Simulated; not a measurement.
# O4VLa2, a composed functional: a self-consistent calculation at fixed positions

Program: an electronic-structure code (development build), plane waves with its own PAW datasets. The cell is a known structure type with other elements put in, at an estimated volume. It was generated, and needn't be a real material.

## Input

Lengths are in Å, energies in eV and positions fractional. Keys for the starting density, mixing and convergence are left out.

```yaml
crystal:
  lattice:
    - [-2.68969967, 2.71175904, 0.0]
    - [2.68969967, 0.0, 6.60267435]
    - [2.68969967, 2.71175904, 0.0]
  atoms:
    - { symbol: O, position: [0.0, 0.0, 0.5] }
    - { symbol: O, position: [0.5, 0.0, 0.0] }
    - { symbol: O, position: [0.182, 0.364, 0.818] }
    - { symbol: O, position: [0.818, 0.636, 0.182] }
    - { symbol: V, position: [0.0, 0.0, 0.0] }
    - { symbol: La, position: [0.362, 0.724, 0.638] }
    - { symbol: La, position: [0.638, 0.276, 0.362] }
kpoints:
  mp_grid: { grid: [5, 3, 5], shift: [0.0, 0.0, 0.0] }
magnetization:
  spin_polarized: false
scf:
  occupations: { method: fermi_dirac, width: 0.0755 }
  lower_state_search: "off"
hamiltonian:
  pseudopotentials: { kind: paw }
  xc: { exchange: { pbe: 0.78, b88: 0.22 }, correlation: pbesol }
basis:
  ecutwfc: 420
```

## Result

- Free energy: -17736.4335 eV per cell, -2533.7762 eV per atom (its zero depends on the PAW datasets)
- Energy extrapolated to zero smearing: -17736.4102 eV per cell
- Valence electrons: 59
- k-points at the start of the run: 24
- Spin: not polarised

Electrons near each atom are the smooth valence density's integral over a sphere (radii in Å: O 0.95, V 1.40, La 1.40). The spheres may overlap, only waves up to 11 Å⁻¹ are summed, and the values aren't ionic charges.

| Atom | Electrons |
|---|---|
| O 1 | 5.79 |
| O 2 | 5.79 |
| O 3 | 5.60 |
| O 4 | 5.60 |
| V 5 | 13.26 |
| La 6 | 8.24 |
| La 7 | 8.24 |

Long-wave Fourier components of the smooth valence density, as its integral over the cell times exp(-iG·r), in electrons:

| h k l | d, Å | Re | Im |
|---|---|---|---|
| 0 1 0 | 6.603 | 12.7 | 0.00 |
| 0 0 1 | 3.669 | 6.63 | 0.00 |
| 0 1 1 | 3.669 | 6.63 | 0.00 |
| 1 0 0 | 3.669 | 6.63 | 0.00 |
| 1 -1 0 | 3.669 | 6.63 | 0.00 |
| 0 2 0 | 3.301 | 8.20 | 0.00 |
| 0 1 -1 | 2.885 | 6.16 | 0.00 |
| 0 2 1 | 2.885 | 6.16 | 0.00 |
| 1 1 0 | 2.885 | 6.16 | 0.00 |
| 1 -2 0 | 2.885 | 6.16 | 0.00 |
| 1 0 1 | 2.712 | 14.6 | 0.00 |
| 1 -1 -1 | 2.690 | 14.4 | 0.00 |
| 1 1 1 | 2.508 | -6.75 | 0.00 |
| 1 -1 1 | 2.508 | -6.75 | 0.00 |

This state isn't known to be the ground state.
